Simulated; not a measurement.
# BrNC7H4, PBE: a self-consistent calculation at fixed positions

Program: an electronic-structure code (development build), plane waves with its own PAW datasets. The cell is strained, with displaced atoms. It was generated, and needn't be a real material.

## Input

Lengths are in Å, energies in eV and positions fractional. Keys for the starting density, mixing and convergence are left out.

```yaml
crystal:
  lattice:
    - [4.778622, 4.285927, -0.009875]
    - [4.790483, -4.29907, 0.00455]
    - [0.089718, 0.00673, -4.107245]
  atoms:
    - { symbol: Br, position: [0.103088, 0.094037, 0.575365] }
    - { symbol: "N", position: [0.430332, 0.421721, 0.76539] }
    - { symbol: C, position: [0.671952, 0.667392, 0.072546] }
    - { symbol: C, position: [0.572452, 0.870242, 0.134652] }
    - { symbol: C, position: [0.870506, 0.591668, 0.157327] }
    - { symbol: H, position: [0.438269, 0.9443, 0.035021] }
    - { symbol: H, position: [0.932549, 0.458486, 0.044646] }
    - { symbol: C, position: [0.728772, 0.013915, 0.324989] }
    - { symbol: C, position: [0.999775, 0.714382, 0.32332] }
    - { symbol: H, position: [0.662506, 0.16956, 0.348777] }
    - { symbol: H, position: [0.148255, 0.656099, 0.372588] }
    - { symbol: C, position: [0.919356, 0.915362, 0.389102] }
    - { symbol: C, position: [0.504253, 0.519706, 0.912107] }
kpoints:
  mp_grid: { grid: [3, 3, 5], shift: [0.5, 0.0, 0.0] }
magnetization:
  spin_polarized: false
scf:
  occupations: { method: fermi_dirac }
  lower_state_search: "off"
hamiltonian:
  pseudopotentials: { kind: paw }
  xc: pbe
basis:
  ecutwfc: 420
```

## Result

- Free energy: -4982.5268 eV per cell, -383.2713 eV per atom (its zero depends on the PAW datasets)
- Energy extrapolated to zero smearing: -4982.5268 eV per cell
- Valence electrons: 44
- k-points at the start of the run: 23
- Spin: not polarised

Electrons near each atom are the smooth valence density's integral over a sphere (radii in Å: Br 1.40, N 1.02, C 1.06, H 0.66). The spheres may overlap, only waves up to 11 Å⁻¹ are summed, and the values aren't ionic charges.

| Atom | Electrons |
|---|---|
| Br 1 | 6.21 |
| N 2 | 5.61 |
| C 3 | 4.53 |
| C 4 | 4.35 |
| C 5 | 4.81 |
| H 6 | 0.94 |
| H 7 | 0.96 |
| C 8 | 4.47 |
| C 9 | 4.81 |
| H 10 | 0.91 |
| H 11 | 0.97 |
| C 12 | 4.66 |
| C 13 | 5.18 |

Long-wave Fourier components of the smooth valence density, as its integral over the cell times exp(-iG·r), in electrons:

| h k l | d, Å | Re | Im |
|---|---|---|---|
| 0 1 0 | 6.399 | 0.66 | 7.48 |
| 1 0 0 | 6.380 | 0.72 | 7.12 |
| 1 1 0 | 4.783 | -0.42 | 3.30 |
| 1 -1 0 | 4.293 | 11.7 | -0.67 |
| 0 0 1 | 4.107 | 0.77 | -7.12 |
| 1 0 1 | 3.481 | -0.22 | -2.61 |
| 0 1 1 | 3.476 | 0.21 | -1.48 |
| 0 1 -1 | 3.437 | -17.7 | 9.30 |
| 1 0 -1 | 3.426 | -18.5 | 9.83 |
| 0 2 0 | 3.199 | 6.99 | -2.21 |
| 2 0 0 | 3.190 | 7.37 | -0.70 |
| 1 1 1 | 3.151 | -1.61 | 2.39 |
| 1 1 -1 | 3.082 | -7.30 | -12.9 |
| 1 2 0 | 2.992 | -1.67 | -5.23 |

This state isn't known to be the ground state.
